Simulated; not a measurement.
# Er2Cu4Br6, a composed functional: a self-consistent calculation at fixed positions

Program: an electronic-structure code (development build), plane waves with its own PAW datasets. The cell is a known structure type with other elements put in, then strained and with its atoms displaced. It was generated, and needn't be a real material.

## Input

Lengths are in Å, energies in eV and positions fractional. Keys for the starting density, mixing and convergence are left out.

```yaml
crystal:
  lattice:
    - [4.672492, 5.943886, -0.111623]
    - [4.763495, -6.016637, -0.054608]
    - [0.097894, 0.026842, -5.49872]
  atoms:
    - { symbol: Er, position: [0.678415, 0.342082, 0.728871] }
    - { symbol: Er, position: [0.31803, 0.673352, 0.236654] }
    - { symbol: Cu, position: [0.846022, 0.844332, 0.012558] }
    - { symbol: Cu, position: [0.142817, 0.143033, 0.492367] }
    - { symbol: Cu, position: [0.160373, 0.180799, 0.976031] }
    - { symbol: Cu, position: [0.84319, 0.84976, 0.502131] }
    - { symbol: Br, position: [0.13519, 0.897365, 0.755143] }
    - { symbol: Br, position: [0.884803, 0.110511, 0.250879] }
    - { symbol: Br, position: [0.606097, 0.831499, 0.749745] }
    - { symbol: Br, position: [0.390953, 0.184051, 0.240632] }
    - { symbol: Br, position: [0.856261, 0.611621, 0.265663] }
    - { symbol: Br, position: [0.166707, 0.398096, 0.751751] }
kpoints:
  mp_grid: { grid: [3, 3, 4], shift: [0.5, 0.0, 0.5] }
magnetization:
  spin_polarized: false
scf:
  occupations: { method: fermi_dirac }
  lower_state_search: "off"
hamiltonian:
  pseudopotentials: { kind: paw }
  xc: { exchange: { slater: 0.34, rpw86: 0.66 }, correlation: lyp }
basis:
  ecutwfc: 420
```

## Result

- Free energy: -67049.8926 eV per cell, -5587.4910 eV per atom (its zero depends on the PAW datasets)
- Energy extrapolated to zero smearing: -67049.2774 eV per cell
- Valence electrons: 162
- k-points at the start of the run: 18
- Spin: not polarised

Electrons near each atom are the smooth valence density's integral over a sphere (radii in Å: Er 1.40, Cu 1.40, Br 1.40). The spheres may overlap, only waves up to 11 Å⁻¹ are summed, and the values aren't ionic charges.

| Atom | Electrons |
|---|---|
| Er 1 | 19.90 |
| Er 2 | 19.92 |
| Cu 3 | 18.80 |
| Cu 4 | 18.90 |
| Cu 5 | 19.10 |
| Cu 6 | 18.95 |
| Br 7 | 6.24 |
| Br 8 | 6.28 |
| Br 9 | 6.26 |
| Br 10 | 6.23 |
| Br 11 | 6.25 |
| Br 12 | 6.41 |

Long-wave Fourier components of the smooth valence density, as its integral over the cell times exp(-iG·r), in electrons:

| h k l | d, Å | Re | Im |
|---|---|---|---|
| 0 1 0 | 7.462 | 24.6 | -0.14 |
| 1 0 0 | 7.350 | 29.8 | -0.77 |
| 1 -1 0 | 5.979 | 52.9 | 1.55 |
| 0 0 1 | 5.496 | -1.16 | 0.59 |
| 1 1 0 | 4.715 | 2.26 | 0.01 |
| 1 0 1 | 4.475 | -22.2 | -6.40 |
| 0 1 1 | 4.472 | 21.6 | 0.05 |
| 0 1 -1 | 4.380 | -27.1 | 2.26 |
| 1 0 -1 | 4.332 | 19.4 | -4.16 |
| 1 -1 1 | 4.067 | 19.0 | 6.16 |
| 1 -1 -1 | 4.026 | -19.0 | 2.47 |
| 0 2 0 | 3.731 | -41.7 | 4.01 |
| 1 -2 0 | 3.692 | 63.4 | 6.26 |
| 2 0 0 | 3.675 | -44.0 | -0.39 |

This state isn't known to be the ground state.
